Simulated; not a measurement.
# LaSn3, PBE: a self-consistent calculation at fixed positions

Program: an electronic-structure code (development build), plane waves with its own PAW datasets. The cell is a known structure type with other elements put in, at an estimated volume. It was generated, and needn't be a real material.

## Input

Lengths are in Å, energies in eV and positions fractional. Keys for the starting density, mixing and convergence are left out.

```yaml
crystal:
  lattice:
    - [4.79263, 0.0, 0.0]
    - [0.0, 4.79263, 0.0]
    - [0.0, 0.0, 4.79263]
  atoms:
    - { symbol: La, position: [0.0, 0.0, 0.0] }
    - { symbol: Sn, position: [0.0, 0.5, 0.5] }
    - { symbol: Sn, position: [0.5, 0.0, 0.5] }
    - { symbol: Sn, position: [0.5, 0.5, 0.0] }
kpoints:
  mp_grid: { grid: [4, 4, 4], shift: [0.5, 0.5, 0.5] }
magnetization:
  spin_polarized: false
scf:
  occupations: { method: fermi_dirac, width: 0.0197 }
  lower_state_search: "off"
hamiltonian:
  pseudopotentials: { kind: paw }
  xc: pbe
basis:
  ecutwfc: 420
```

## Result

- Free energy: -24325.0692 eV per cell, -6081.2673 eV per atom (its zero depends on the PAW datasets)
- Energy extrapolated to zero smearing: -24325.0690 eV per cell
- Valence electrons: 53
- k-points at the start of the run: 4
- Spin: not polarised

Electrons near each atom are the smooth valence density's integral over a sphere (radii in Å: La 1.40, Sn 1.40). The spheres may overlap, only waves up to 11 Å⁻¹ are summed, and the values aren't ionic charges.

| Atom | Electrons |
|---|---|
| La 1 | 8.26 |
| Sn 2 | 12.21 |
| Sn 3 | 12.21 |
| Sn 4 | 12.21 |

Long-wave Fourier components of the smooth valence density, as its integral over the cell times exp(-iG·r), in electrons:

| h k l | d, Å | Re | Im |
|---|---|---|---|
| 0 0 1 | 4.793 | -3.90 | 0.00 |
| 0 1 0 | 4.793 | -3.90 | 0.00 |
| 1 0 0 | 4.793 | -3.90 | 0.00 |
| 0 1 1 | 3.389 | -4.22 | 0.00 |
| 0 1 -1 | 3.389 | -4.22 | 0.00 |
| 1 0 1 | 3.389 | -4.22 | 0.00 |
| 1 0 -1 | 3.389 | -4.22 | 0.00 |
| 1 1 0 | 3.389 | -4.22 | 0.00 |
| 1 -1 0 | 3.389 | -4.22 | 0.00 |
| 1 1 1 | 2.767 | 26.0 | 0.00 |
| 1 1 -1 | 2.767 | 26.0 | 0.00 |
| 1 -1 1 | 2.767 | 26.0 | 0.00 |
| 1 -1 -1 | 2.767 | 26.0 | 0.00 |
| 0 0 2 | 2.396 | 21.9 | 0.00 |

This state isn't known to be the ground state.
